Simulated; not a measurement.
# Ir2AsB2Ce, PBE: a self-consistent calculation at fixed positions

Program: an electronic-structure code (development build), plane waves with its own PAW datasets. The cell is a known structure type with other elements put in, at an estimated volume. It was generated, and needn't be a real material.

## Input

Lengths are in Å, energies in eV and positions fractional. Keys for the starting density, mixing and convergence are left out.

```yaml
crystal:
  lattice:
    - [0.0, 4.037761, 0.0]
    - [4.037761, 0.0, 0.0]
    - [2.018881, 2.018881, -5.432462]
  atoms:
    - { symbol: Ir, position: [0.75, 0.25, 0.5] }
    - { symbol: Ir, position: [0.25, 0.75, 0.5] }
    - { symbol: As, position: [0.0, 0.0, 0.0] }
    - { symbol: B, position: [0.145, 0.145, 0.71] }
    - { symbol: B, position: [0.855, 0.855, 0.29] }
    - { symbol: Ce, position: [0.5, 0.5, 0.0] }
kpoints:
  mp_grid: { grid: [5, 5, 4], shift: [0.5, 0.5, 0.0] }
magnetization:
  spin_polarized: false
scf:
  occupations: { method: gaussian, width: 0.0592 }
  lower_state_search: "off"
hamiltonian:
  pseudopotentials: { kind: paw }
  xc: pbe
basis:
  ecutwfc: 420
```

## Result

- Free energy: -35611.5788 eV per cell, -5935.2631 eV per atom (its zero depends on the PAW datasets)
- Energy extrapolated to zero smearing: -35611.5721 eV per cell
- Valence electrons: 67
- k-points at the start of the run: 33
- Spin: not polarised

Electrons near each atom are the smooth valence density's integral over a sphere (radii in Å: Ir 1.40, As 1.40, B 1.15, Ce 1.40). The spheres may overlap, only waves up to 11 Å⁻¹ are summed, and the values aren't ionic charges.

| Atom | Electrons |
|---|---|
| Ir 1 | 16.00 |
| Ir 2 | 16.00 |
| As 3 | 15.66 |
| B 4 | 3.77 |
| B 5 | 3.77 |
| Ce 6 | 9.40 |

Long-wave Fourier components of the smooth valence density, as its integral over the cell times exp(-iG·r), in electrons:

| h k l | d, Å | Re | Im |
|---|---|---|---|
| 0 0 1 | 5.433 | -8.10 | 0.00 |
| 0 1 0 | 3.785 | 7.42 | 0.00 |
| 0 1 1 | 3.785 | 7.42 | 0.00 |
| 1 0 0 | 3.785 | 7.42 | 0.00 |
| 1 0 1 | 3.785 | 7.42 | 0.00 |
| 1 1 1 | 2.855 | -2.34 | 0.00 |
| 1 -1 0 | 2.855 | -2.34 | 0.00 |
| 0 0 2 | 2.716 | 28.8 | 0.00 |
| 0 1 -1 | 2.696 | 3.56 | 0.00 |
| 1 0 -1 | 2.696 | 3.56 | 0.00 |
| 0 1 2 | 2.696 | 3.56 | 0.00 |
| 1 0 2 | 2.696 | 3.56 | 0.00 |
| 1 1 0 | 2.527 | 28.0 | 0.00 |
| 1 1 2 | 2.527 | 28.0 | 0.00 |

This state isn't known to be the ground state.
